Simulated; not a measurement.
# H2Cd6, r2SCAN: a self-consistent calculation at fixed positions

Program: an electronic-structure code (development build), plane waves with its own PAW datasets. The cell is a known structure type with other elements put in, at an estimated volume. It was generated, and needn't be a real material.

## Input

Lengths are in Å, energies in eV and positions fractional. Keys for the starting density, mixing and convergence are left out.

```yaml
crystal:
  lattice:
    - [5.048713, 0.0, 0.0]
    - [0.0, 5.048713, 0.0]
    - [0.0, 0.0, 5.048713]
  atoms:
    - { symbol: H, position: [0.0, 0.0, 0.0] }
    - { symbol: H, position: [0.5, 0.5, 0.5] }
    - { symbol: Cd, position: [0.25, 0.0, 0.5] }
    - { symbol: Cd, position: [0.5, 0.75, 0.0] }
    - { symbol: Cd, position: [0.75, 0.0, 0.5] }
    - { symbol: Cd, position: [0.5, 0.25, 0.0] }
    - { symbol: Cd, position: [0.0, 0.5, 0.75] }
    - { symbol: Cd, position: [0.0, 0.5, 0.25] }
kpoints:
  mp_grid: { grid: [4, 4, 4], shift: [0.5, 0.5, 0.5] }
magnetization:
  spin_polarized: false
scf:
  occupations: { method: fermi_dirac }
  lower_state_search: "off"
hamiltonian:
  pseudopotentials: { kind: paw }
  xc: r2scan
basis:
  ecutwfc: 500
```

## Result

- Free energy: -49636.2486 eV per cell, -6204.5311 eV per atom (its zero depends on the PAW datasets)
- Energy extrapolated to zero smearing: -49636.2117 eV per cell
- Valence electrons: 122
- k-points at the start of the run: 4
- Spin: not polarised

Electrons near each atom are the smooth valence density's integral over a sphere (radii in Å: H 0.66, Cd 1.40). The spheres may overlap, only waves up to 11 Å⁻¹ are summed, and the values aren't ionic charges.

| Atom | Electrons |
|---|---|
| H 1 | 0.53 |
| H 2 | 0.53 |
| Cd 3 | 18.92 |
| Cd 4 | 18.92 |
| Cd 5 | 18.92 |
| Cd 6 | 18.92 |
| Cd 7 | 18.92 |
| Cd 8 | 18.92 |

Long-wave Fourier components of the smooth valence density, as its integral over the cell times exp(-iG·r), in electrons:

| h k l | d, Å | Re | Im |
|---|---|---|---|
| 0 1 1 | 3.570 | -28.2 | 0.00 |
| 0 1 -1 | 3.570 | -28.2 | 0.00 |
| 1 0 1 | 3.570 | -28.2 | 0.00 |
| 1 0 -1 | 3.570 | -28.2 | 0.00 |
| 1 1 0 | 3.570 | -28.2 | 0.00 |
| 1 -1 0 | 3.570 | -28.2 | 0.00 |
| 0 0 2 | 2.524 | 24.9 | 0.00 |
| 0 2 0 | 2.524 | 24.9 | 0.00 |
| 2 0 0 | 2.524 | 24.9 | 0.00 |
| 0 1 2 | 2.258 | 42.2 | 0.00 |
| 0 1 -2 | 2.258 | 42.2 | 0.00 |
| 0 2 1 | 2.258 | -42.2 | 0.00 |
| 0 2 -1 | 2.258 | -42.2 | 0.00 |
| 1 0 2 | 2.258 | -42.2 | 0.00 |

This state isn't known to be the ground state.
